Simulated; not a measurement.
# LiTiO2, PBE: a self-consistent calculation at fixed positions

Program: an electronic-structure code (development build), plane waves with its own PAW datasets. The cell is a known structure type with other elements put in, at an estimated volume. It was generated, and needn't be a real material.

## Input

Lengths are in Å, energies in eV and positions fractional. Keys for the starting density, mixing and convergence are left out.

```yaml
crystal:
  lattice:
    - [1.47134993, 2.54845085, 0.0]
    - [-1.47134993, 2.54845085, 0.0]
    - [0.0, -1.69896757, 4.89541726]
  atoms:
    - { symbol: Li, position: [0.5, 0.5, 0.5] }
    - { symbol: Ti, position: [0.0, 0.0, 0.0] }
    - { symbol: O, position: [0.2592, 0.2592, 0.7776] }
    - { symbol: O, position: [0.7408, 0.7408, 0.2224] }
kpoints:
  mp_grid: { grid: [7, 7, 4], shift: [0.5, 0.5, 0.5] }
magnetization:
  spin_polarized: false
scf:
  occupations: { method: cold, width: 0.2813 }
  lower_state_search: "off"
hamiltonian:
  pseudopotentials: { kind: paw }
  xc: pbe
basis:
  ecutwfc: 420
```

## Result

- Free energy: -3844.5764 eV per cell, -961.1441 eV per atom (its zero depends on the PAW datasets)
- Energy extrapolated to zero smearing: -3844.5691 eV per cell
- Valence electrons: 27
- k-points at the start of the run: 56
- Spin: not polarised

Electrons near each atom are the smooth valence density's integral over a sphere (radii in Å: Li 1.40, Ti 1.40, O 0.95). The spheres may overlap, only waves up to 11 Å⁻¹ are summed, and the values aren't ionic charges.

| Atom | Electrons |
|---|---|
| Li 1 | 3.16 |
| Ti 2 | 11.87 |
| O 3 | 5.78 |
| O 4 | 5.78 |

Long-wave Fourier components of the smooth valence density, as its integral over the cell times exp(-iG·r), in electrons:

| h k l | d, Å | Re | Im |
|---|---|---|---|
| 0 0 1 | 4.895 | 9.10 | 0.00 |
| 0 1 0 | 2.511 | 4.10 | 0.00 |
| 1 1 -1 | 2.511 | 4.10 | 0.00 |
| 1 0 0 | 2.511 | 4.10 | 0.00 |
| 0 0 2 | 2.448 | 0.52 | 0.00 |
| 0 1 -1 | 2.408 | 0.13 | 0.00 |
| 1 1 0 | 2.408 | 0.13 | 0.00 |
| 1 0 -1 | 2.408 | 0.13 | 0.00 |
| 0 1 1 | 2.094 | 13.0 | 0.00 |
| 1 1 -2 | 2.094 | 13.0 | 0.00 |
| 1 0 1 | 2.094 | 13.0 | 0.00 |
| 1 1 1 | 1.925 | 1.50 | 0.00 |
| 0 1 -2 | 1.925 | 1.50 | 0.00 |
| 1 0 -2 | 1.925 | 1.50 | 0.00 |

This state isn't known to be the ground state.
